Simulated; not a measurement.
# Cl2Ba2H2, a composed functional: a self-consistent calculation at fixed positions

Program: an electronic-structure code (development build), plane waves with its own PAW datasets. The cell is strained, with displaced atoms. It was generated, and needn't be a real material.

## Input

Lengths are in Å, energies in eV and positions fractional. Keys for the starting density, mixing and convergence are left out.

```yaml
crystal:
  lattice:
    - [4.539481, 0.007173, -0.026594]
    - [0.007173, 4.377218, -0.039734]
    - [-0.043807, -0.065452, 7.212587]
  atoms:
    - { symbol: Cl, position: [0.25597, 0.264233, 0.655077] }
    - { symbol: Cl, position: [0.716651, 0.758375, 0.350174] }
    - { symbol: Ba, position: [0.25367, 0.257229, 0.192975] }
    - { symbol: Ba, position: [0.764914, 0.740998, 0.795435] }
    - { symbol: H, position: [0.74029, 0.283068, 0.021977] }
    - { symbol: H, position: [0.236296, 0.72535, 0.001161] }
kpoints:
  mp_grid: { grid: [4, 4, 3], shift: [0.5, 0.0, 0.0] }
magnetization:
  spin_polarized: false
scf:
  occupations: { method: fermi_dirac, width: 0.0495 }
  lower_state_search: "off"
hamiltonian:
  pseudopotentials: { kind: paw }
  xc: { exchange: rpbe, correlation: pbe }
basis:
  ecutwfc: 420
```

## Result

- Free energy: -14126.1162 eV per cell, -2354.3527 eV per atom (its zero depends on the PAW datasets)
- Energy extrapolated to zero smearing: -14126.1162 eV per cell
- Valence electrons: 36
- k-points at the start of the run: 24
- Spin: not polarised

Electrons near each atom are the smooth valence density's integral over a sphere (radii in Å: Cl 1.28, Ba 1.40, H 0.66). The spheres may overlap, only waves up to 11 Å⁻¹ are summed, and the values aren't ionic charges.

| Atom | Electrons |
|---|---|
| Cl 1 | 6.24 |
| Cl 2 | 6.24 |
| Ba 3 | 7.36 |
| Ba 4 | 7.34 |
| H 5 | 0.66 |
| H 6 | 0.66 |

Long-wave Fourier components of the smooth valence density, as its integral over the cell times exp(-iG·r), in electrons:

| h k l | d, Å | Re | Im |
|---|---|---|---|
| 0 0 1 | 7.211 | -0.13 | 0.12 |
| 1 0 0 | 4.539 | -0.88 | -0.14 |
| 0 1 0 | 4.377 | -1.14 | 0.02 |
| 1 0 -1 | 3.862 | 2.45 | -1.65 |
| 1 0 1 | 3.821 | -0.80 | 0.77 |
| 0 1 -1 | 3.772 | 1.33 | 0.12 |
| 0 1 1 | 3.712 | -2.10 | -1.02 |
| 0 0 2 | 3.606 | -8.42 | -0.69 |
| 1 1 0 | 3.155 | -13.4 | 0.35 |
| 1 -1 0 | 3.146 | 13.2 | 0.55 |
| 1 1 -1 | 2.914 | 4.21 | 0.53 |
| 1 -1 1 | 2.889 | -2.38 | -0.58 |
| 1 -1 -1 | 2.878 | -4.45 | -1.19 |
| 1 1 1 | 2.869 | 2.71 | -0.01 |

This state isn't known to be the ground state.
